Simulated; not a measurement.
# Rb2Lu2S4ScAs, r2SCAN: a self-consistent calculation at fixed positions

Program: an electronic-structure code (development build), plane waves with its own PAW datasets. The cell is a stack of two films. It was generated, and needn't be a real material.

## Input

Lengths are in Å, energies in eV and positions fractional. Keys for the starting density, mixing and convergence are left out.

```yaml
crystal:
  lattice:
    - [3.991405, 0.008818, 0.011737]
    - [2.003338, 3.435513, 0.042095]
    - [0.05817, 0.207322, 20.386079]
  atoms:
    - { symbol: Rb, position: [0.989236, 0.982721, 0.065006] }
    - { symbol: Rb, position: [0.771204, 0.625184, 0.453251] }
    - { symbol: Lu, position: [0.345753, 0.265379, 0.260798] }
    - { symbol: Lu, position: [0.069754, 0.861407, 0.651562] }
    - { symbol: S, position: [0.076709, 0.884981, 0.320735] }
    - { symbol: S, position: [0.716975, 0.554468, 0.7475] }
    - { symbol: S, position: [0.646056, 0.583336, 0.200137] }
    - { symbol: S, position: [0.373905, 0.213538, 0.60182] }
    - { symbol: Sc, position: [0.910523, 0.097877, 0.8619] }
    - { symbol: As, position: [0.682133, 0.822124, 0.941189] }
kpoints:
  mp_grid: { grid: [5, 5, 1], shift: [0.5, 0.0, 0.5] }
magnetization:
  spin_polarized: false
scf:
  occupations: { method: fermi_dirac }
  lower_state_search: "off"
hamiltonian:
  pseudopotentials: { kind: paw }
  xc: r2scan
basis:
  ecutwfc: 500
```

## Result

- Free energy: -46687.1210 eV per cell, -4668.7121 eV per atom (its zero depends on the PAW datasets)
- Energy extrapolated to zero smearing: -46687.0914 eV per cell
- Valence electrons: 118
- k-points at the start of the run: 13
- Spin: not polarised

Electrons near each atom are the smooth valence density's integral over a sphere (radii in Å: Rb 1.40, Lu 1.40, S 1.32, Sc 1.40, As 1.40). The spheres may overlap, only waves up to 11 Å⁻¹ are summed, and the values aren't ionic charges.

| Atom | Electrons |
|---|---|
| Rb 1 | 7.49 |
| Rb 2 | 7.46 |
| Lu 3 | 23.03 |
| Lu 4 | 22.88 |
| S 5 | 5.52 |
| S 6 | 5.26 |
| S 7 | 5.51 |
| S 8 | 5.58 |
| Sc 9 | 9.42 |
| As 10 | 14.16 |

Long-wave Fourier components of the smooth valence density, as its integral over the cell times exp(-iG·r), in electrons:

| h k l | d, Å | Re | Im |
|---|---|---|---|
| 0 0 1 | 20.383 | -0.97 | 1.52 |
| 0 0 2 | 10.191 | -22.4 | -5.34 |
| 0 0 3 | 6.794 | 25.3 | 37.4 |
| 0 0 4 | 5.096 | 0.19 | 14.9 |
| 0 0 5 | 4.077 | -12.4 | -38.2 |
| 1 1 0 | 3.457 | -0.21 | 13.3 |
| 1 0 0 | 3.443 | 11.0 | -2.07 |
| 0 1 0 | 3.430 | 19.2 | 7.38 |
| 1 1 1 | 3.417 | -0.45 | 18.3 |
| 1 1 -1 | 3.399 | -10.4 | -26.8 |
| 1 0 -1 | 3.398 | 8.77 | -5.46 |
| 0 0 6 | 3.397 | -11.3 | 21.4 |
| 0 1 1 | 3.394 | -17.9 | 13.4 |
| 1 0 1 | 3.392 | -19.9 | 38.1 |

This state isn't known to be the ground state.
